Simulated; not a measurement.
# C4O4, a composed functional: a self-consistent calculation at fixed positions

Program: an electronic-structure code (development build), plane waves with its own PAW datasets. The cell is strained, with displaced atoms. It was generated, and needn't be a real material.

## Input

Lengths are in Å, energies in eV and positions fractional. Keys for the starting density, mixing and convergence are left out.

```yaml
crystal:
  lattice:
    - [5.47136787, -0.03539421, 0.03714199]
    - [-0.03539421, 5.55962539, 0.06329509]
    - [0.03714199, 0.06329509, 5.44918494]
  atoms:
    - { symbol: C, position: [0.94761669, 0.94689669, 0.96239636] }
    - { symbol: C, position: [0.56531949, 0.02882769, 0.46901768] }
    - { symbol: C, position: [0.47148832, 0.55179222, 0.02798347] }
    - { symbol: C, position: [0.04156878, 0.4602611, 0.54761856] }
    - { symbol: O, position: [0.06901672, 0.0637952, 0.04389283] }
    - { symbol: O, position: [0.42324892, 0.93392272, 0.56510173] }
    - { symbol: O, position: [0.56135229, 0.42245303, 0.95573287] }
    - { symbol: O, position: [0.91597745, 0.57442646, 0.43094718] }
kpoints:
  mp_grid: { grid: [2, 2, 2], shift: [0, 0, 0] }
magnetization:
  spin_polarized: false
scf:
  occupations: { method: methfessel_paxton, width: 0.0143 }
hamiltonian:
  pseudopotentials: { kind: paw }
  xc:
    exchange: pbe
    correlation: pbe
    exx: { coeff: 0.329, omega: 0.206 }
basis:
  ecutwfc: 420
```

## Result

The hybrid ran on the mesh above. Its free energy and density were then corrected to a 4×3×4 mesh, by adding the change that a PBE run showed between the two meshes.

- Free energy: -3261.9708 eV per cell, -407.7463 eV per atom (its zero depends on the PAW datasets)
- Valence electrons: 40
- k-points at the start of the run: 8
- Spin: not polarised

Electrons near each atom are the smooth valence density's integral over a sphere (radii in Å: C 1.06, O 0.95). The spheres may overlap, only waves up to 11 Å⁻¹ are summed, and the values aren't ionic charges.

| Atom | Electrons |
|---|---|
| C 1 | 5.32 |
| C 2 | 5.16 |
| C 3 | 5.78 |
| C 4 | 4.71 |
| O 5 | 6.23 |
| O 6 | 6.17 |
| O 7 | 6.39 |
| O 8 | 6.02 |

Long-wave Fourier components of the smooth valence density, as its integral over the cell times exp(-iG·r), in electrons:

| h k l | d, Å | Re | Im |
|---|---|---|---|
| 0 1 0 | 5.558 | 0.41 | 0.78 |
| 1 0 0 | 5.471 | -0.22 | 0.93 |
| 0 0 1 | 5.448 | 0.69 | 0.39 |
| 0 1 1 | 3.936 | 0.15 | -3.90 |
| 1 -1 0 | 3.925 | 0.63 | -4.95 |
| 1 0 1 | 3.887 | 0.86 | -3.97 |
| 1 1 0 | 3.874 | 0.15 | -4.36 |
| 0 1 -1 | 3.846 | -0.50 | -5.82 |
| 1 0 -1 | 3.834 | -1.24 | 3.12 |
| 1 1 1 | 3.196 | 22.0 | 1.15 |
| 1 -1 -1 | 3.194 | 22.4 | 0.81 |
| 1 -1 1 | 3.175 | 21.2 | -1.22 |
| 1 1 -1 | 3.119 | 21.5 | -0.29 |
| 0 2 0 | 2.779 | 17.0 | 0.42 |

This state isn't known to be the ground state.
